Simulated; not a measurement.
# F2O2KBi, r2SCAN: a self-consistent calculation at fixed positions

Program: an electronic-structure code (development build), plane waves with its own PAW datasets. The cell is a known structure type with other elements put in, at an estimated volume, with no exact symmetry. It was generated, and needn't be a real material.

## Input

Lengths are in Å, energies in eV and positions fractional. Keys for the starting density, mixing and convergence are left out.

```yaml
crystal:
  lattice:
    - [1.38127545, -4.10020132, 0.05577524]
    - [-0.02412568, 2.31177429, -3.75022211]
    - [5.71236077, 4.08623393, -0.01882113]
  atoms:
    - { symbol: F, position: [0.336679, 0.692782, 0.075861] }
    - { symbol: F, position: [0.628974, 0.403937, 0.938284] }
    - { symbol: O, position: [0.085658, 0.89293, 0.308025] }
    - { symbol: O, position: [0.919662, 0.111035, 0.688236] }
    - { symbol: K, position: [0.503956, 0.458328, 0.512278] }
    - { symbol: Bi, position: [0.044543, 0.036968, 0.984905] }
kpoints:
  mp_grid: { grid: [5, 5, 3], shift: [0.0, 0.5, 0.5] }
magnetization:
  spin_polarized: false
scf:
  occupations: { method: fermi_dirac }
  lower_state_search: "off"
hamiltonian:
  pseudopotentials: { kind: paw }
  xc: r2scan
basis:
  ecutwfc: 500
```

## Result

- Free energy: -16708.4179 eV per cell, -2784.7363 eV per atom (its zero depends on the PAW datasets)
- Energy extrapolated to zero smearing: -16708.4149 eV per cell
- Valence electrons: 50
- k-points at the start of the run: 38
- Spin: not polarised

Electrons near each atom are the smooth valence density's integral over a sphere (radii in Å: F 0.96, O 0.95, K 1.40, Bi 1.40). The spheres may overlap, only waves up to 11 Å⁻¹ are summed, and the values aren't ionic charges.

| Atom | Electrons |
|---|---|
| F 1 | 6.69 |
| F 2 | 6.71 |
| O 3 | 5.43 |
| O 4 | 5.56 |
| K 5 | 7.85 |
| Bi 6 | 12.67 |

Long-wave Fourier components of the smooth valence density, as its integral over the cell times exp(-iG·r), in electrons:

| h k l | d, Å | Re | Im |
|---|---|---|---|
| 0 0 1 | 6.599 | 12.7 | 1.12 |
| 0 1 0 | 3.722 | 3.97 | -1.59 |
| 1 -1 -1 | 3.712 | 3.89 | -3.60 |
| 1 0 0 | 3.670 | 4.32 | -3.30 |
| 1 -1 0 | 3.564 | 15.4 | -3.21 |
| 0 1 1 | 3.539 | 15.1 | 0.79 |
| 1 0 -1 | 3.462 | 12.8 | -3.36 |
| 0 0 2 | 3.299 | 13.9 | -0.12 |
| 0 1 -1 | 3.010 | -5.14 | 1.94 |
| 1 0 1 | 3.001 | -4.01 | -2.53 |
| 1 -1 -2 | 2.983 | -4.17 | -7.02 |
| 1 -1 1 | 2.765 | -4.02 | 2.65 |
| 0 1 2 | 2.737 | -4.03 | -1.68 |
| 1 0 -2 | 2.687 | -4.33 | -2.94 |

This state isn't known to be the ground state.
